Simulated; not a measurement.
# O2V4Ba4Mn4, PBE: a self-consistent calculation at fixed positions

Program: an electronic-structure code (development build), plane waves with its own PAW datasets. The cell is a known structure type with other elements put in, then strained and with its atoms displaced. It was generated, and needn't be a real material.

## Input

Lengths are in Å, energies in eV and positions fractional. Keys for the starting density, mixing and convergence are left out.

```yaml
crystal:
  lattice:
    - [4.343871, 0.006584, -0.028617]
    - [-2.166234, 3.77322, 0.029242]
    - [-0.121758, 0.07337, 18.410827]
  atoms:
    - { symbol: O, position: [0.325886, 0.658071, 0.748754] }
    - { symbol: O, position: [0.664011, 0.329079, 0.24968] }
    - { symbol: V, position: [0.32643, 0.672728, 0.383143] }
    - { symbol: V, position: [0.673643, 0.340535, 0.888614] }
    - { symbol: V, position: [0.321797, 0.654911, 0.109151] }
    - { symbol: V, position: [0.658583, 0.327958, 0.61385] }
    - { symbol: Ba, position: [0.00184, 0.006011, 0.248974] }
    - { symbol: Ba, position: [0.017909, 0.012136, 0.756251] }
    - { symbol: Ba, position: [0.988381, 0.988841, 0.002691] }
    - { symbol: Ba, position: [0.005405, 0.000945, 0.501779] }
    - { symbol: Mn, position: [0.342842, 0.674768, 0.647689] }
    - { symbol: Mn, position: [0.666194, 0.342608, 0.151333] }
    - { symbol: Mn, position: [0.322337, 0.66287, 0.851168] }
    - { symbol: Mn, position: [0.668971, 0.327869, 0.348009] }
kpoints:
  mp_grid: { grid: [5, 5, 1], shift: [0.0, 0.0, 0.5] }
magnetization:
  spin_polarized: false
scf:
  occupations: { method: fermi_dirac }
  lower_state_search: "off"
hamiltonian:
  pseudopotentials: { kind: paw }
  xc: pbe
basis:
  ecutwfc: 420
```

## Result

- Free energy: -52166.8074 eV per cell, -3726.2005 eV per atom (its zero depends on the PAW datasets)
- Energy extrapolated to zero smearing: -52166.3959 eV per cell
- Valence electrons: 164
- k-points at the start of the run: 13
- Spin: not polarised

Electrons near each atom are the smooth valence density's integral over a sphere (radii in Å: O 0.95, V 1.40, Ba 1.40, Mn 1.40). The spheres may overlap, only waves up to 11 Å⁻¹ are summed, and the values aren't ionic charges.

| Atom | Electrons |
|---|---|
| O 1 | 5.75 |
| O 2 | 5.80 |
| V 3 | 11.94 |
| V 4 | 11.95 |
| V 5 | 11.94 |
| V 6 | 11.96 |
| Ba 7 | 7.57 |
| Ba 8 | 7.56 |
| Ba 9 | 7.46 |
| Ba 10 | 7.44 |
| Mn 11 | 14.74 |
| Mn 12 | 14.86 |
| Mn 13 | 14.73 |
| Mn 14 | 14.88 |

Long-wave Fourier components of the smooth valence density, as its integral over the cell times exp(-iG·r), in electrons:

| h k l | d, Å | Re | Im |
|---|---|---|---|
| 0 0 1 | 18.409 | 0.91 | -0.48 |
| 0 0 2 | 9.205 | -21.8 | -0.01 |
| 0 0 3 | 6.136 | 0.87 | 1.71 |
| 0 0 4 | 4.602 | -46.5 | -3.07 |
| 0 1 0 | 3.776 | -28.4 | -0.27 |
| 1 0 0 | 3.770 | -26.7 | -1.11 |
| 1 -1 0 | 3.760 | -28.7 | -0.87 |
| 0 1 1 | 3.705 | -21.9 | 0.62 |
| 1 0 -1 | 3.699 | -18.6 | 0.46 |
| 1 -1 -1 | 3.695 | 20.3 | -0.33 |
| 0 1 -1 | 3.694 | 17.5 | 0.03 |
| 1 0 1 | 3.688 | 21.6 | -0.12 |
| 0 0 5 | 3.682 | -0.08 | 0.01 |
| 1 -1 1 | 3.673 | -18.8 | 0.30 |

This state isn't known to be the ground state.
